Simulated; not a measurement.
# Cu2Bi2Ba2, PBE: a self-consistent calculation at fixed positions

Program: an electronic-structure code (development build), plane waves with its own PAW datasets. The cell is disordered. It was generated, and needn't be a real material.

## Input

Lengths are in Å, energies in eV and positions fractional. Keys for the starting density, mixing and convergence are left out.

```yaml
crystal:
  lattice:
    - [5.068264, -0.751669, -0.193395]
    - [-0.467625, 6.392948, 0.051226]
    - [-0.102946, 0.791673, 6.353433]
  atoms:
    - { symbol: Cu, position: [0.516584, 0.073353, 0.075223] }
    - { symbol: Cu, position: [0.564486, 0.119571, 0.561461] }
    - { symbol: Bi, position: [0.091713, 0.151477, 0.771609] }
    - { symbol: Bi, position: [0.899065, 0.803127, 0.117567] }
    - { symbol: Ba, position: [0.822192, 0.627795, 0.63638] }
    - { symbol: Ba, position: [0.108275, 0.33487, 0.250294] }
kpoints:
  mp_grid: { grid: [4, 3, 3], shift: [0.0, 0.5, 0.5] }
magnetization:
  spin_polarized: false
scf:
  occupations: { method: fermi_dirac }
  lower_state_search: "off"
hamiltonian:
  pseudopotentials: { kind: paw }
  xc: pbe
basis:
  ecutwfc: 420
```

## Result

- Free energy: -49942.9739 eV per cell, -8323.8290 eV per atom (its zero depends on the PAW datasets)
- Energy extrapolated to zero smearing: -49942.9202 eV per cell
- Valence electrons: 88
- k-points at the start of the run: 19
- Spin: not polarised

Electrons near each atom are the smooth valence density's integral over a sphere (radii in Å: Cu 1.40, Bi 1.40, Ba 1.40). The spheres may overlap, only waves up to 11 Å⁻¹ are summed, and the values aren't ionic charges.

| Atom | Electrons |
|---|---|
| Cu 1 | 18.16 |
| Cu 2 | 18.20 |
| Bi 3 | 12.90 |
| Bi 4 | 12.94 |
| Ba 5 | 7.39 |
| Ba 6 | 7.40 |

Long-wave Fourier components of the smooth valence density, as the integral over the cell of the density times exp(-iG·r), in electrons:

| h k l | d, Å | Re | Im |
|---|---|---|---|
| 0 0 1 | 6.341 | 5.68 | 0.70 |
| 0 1 0 | 6.210 | 31.5 | -19.5 |
| 1 0 0 | 4.998 | -5.76 | 10.9 |
| 0 1 1 | 4.729 | 17.0 | 9.51 |
| 1 -1 0 | 4.372 | -9.41 | -13.5 |
| 0 1 -1 | 4.192 | -0.82 | 6.22 |
| 1 0 -1 | 4.012 | 3.98 | -6.13 |
| 1 0 1 | 3.844 | 6.25 | -1.26 |
| 1 -1 -1 | 3.826 | 6.30 | -5.89 |
| 1 1 0 | 3.545 | -30.2 | 19.3 |
| 1 -1 1 | 3.409 | 6.16 | 4.30 |
| 0 0 2 | 3.170 | 7.81 | -32.2 |
| 1 1 1 | 3.144 | 6.46 | 6.18 |
| 0 2 0 | 3.105 | -1.22 | -29.5 |

This state isn't known to be the ground state.
